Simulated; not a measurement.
# FeF6Rb2Sr, PBE: a self-consistent calculation at fixed positions

Program: an electronic-structure code (development build), plane waves with its own PAW datasets. The cell is a known structure type with other elements put in, then strained and with its atoms displaced. It was generated, and needn't be a real material.

## Input

Lengths are in Å, energies in eV and positions fractional. Keys for the starting density, mixing and convergence are left out.

```yaml
crystal:
  lattice:
    - [-0.164985, 4.452156, 4.306803]
    - [4.341191, -0.225641, 4.367459]
    - [4.197105, 4.368725, -0.081555]
  atoms:
    - { symbol: Fe, position: [0.988057, 0.978947, 0.026522] }
    - { symbol: F, position: [0.814018, 0.216979, 0.187588] }
    - { symbol: F, position: [0.23616, 0.77735, 0.222265] }
    - { symbol: F, position: [0.231506, 0.751196, 0.816239] }
    - { symbol: F, position: [0.789914, 0.190575, 0.7799] }
    - { symbol: F, position: [0.256737, 0.223699, 0.777565] }
    - { symbol: F, position: [0.814356, 0.787695, 0.21894] }
    - { symbol: Rb, position: [0.247574, 0.254823, 0.279373] }
    - { symbol: Rb, position: [0.724708, 0.79398, 0.750475] }
    - { symbol: Sr, position: [0.503731, 0.496534, 0.514556] }
kpoints:
  mp_grid: { grid: [4, 4, 4], shift: [0.0, 0.5, 0.5] }
magnetization:
  spin_polarized: false
scf:
  occupations: { method: fermi_dirac }
  lower_state_search: "off"
hamiltonian:
  pseudopotentials: { kind: paw }
  xc: pbe
basis:
  ecutwfc: 420
```

## Result

- Free energy: -19417.6751 eV per cell, -1941.7675 eV per atom (its zero depends on the PAW datasets)
- Energy extrapolated to zero smearing: -19417.6580 eV per cell
- Valence electrons: 86
- k-points at the start of the run: 32
- Spin: not polarised

Electrons near each atom are the smooth valence density's integral over a sphere (radii in Å: Fe 1.40, F 0.96, Rb 1.40, Sr 1.40). The spheres may overlap, only waves up to 11 Å⁻¹ are summed, and the values aren't ionic charges.

| Atom | Electrons |
|---|---|
| Fe 1 | 17.57 |
| F 2 | 6.77 |
| F 3 | 6.70 |
| F 4 | 6.73 |
| F 5 | 6.70 |
| F 6 | 6.70 |
| F 7 | 6.89 |
| Rb 8 | 7.46 |
| Rb 9 | 7.47 |
| Sr 10 | 8.07 |

Long-wave Fourier components of the smooth valence density, as its integral over the cell times exp(-iG·r), in electrons:

| h k l | d, Å | Re | Im |
|---|---|---|---|
| 0 1 0 | 5.259 | 15.8 | 1.79 |
| 1 0 0 | 5.168 | 13.6 | -0.14 |
| 0 0 1 | 5.040 | 15.3 | -1.49 |
| 1 1 1 | 4.918 | 14.0 | 0.27 |
| 1 0 1 | 4.513 | 21.0 | -5.52 |
| 1 1 0 | 4.376 | 21.5 | 6.25 |
| 0 1 1 | 4.344 | 22.5 | 1.91 |
| 1 -1 0 | 3.245 | 16.3 | 3.59 |
| 0 1 -1 | 3.194 | 15.0 | 4.11 |
| 1 0 -1 | 3.093 | 16.7 | 7.41 |
| 2 1 1 | 3.092 | 15.7 | 3.47 |
| 1 2 1 | 3.073 | 14.8 | 2.67 |
| 1 1 2 | 3.026 | 15.3 | -6.47 |
| 1 -1 1 | 2.783 | -0.02 | -1.27 |

This state isn't known to be the ground state.
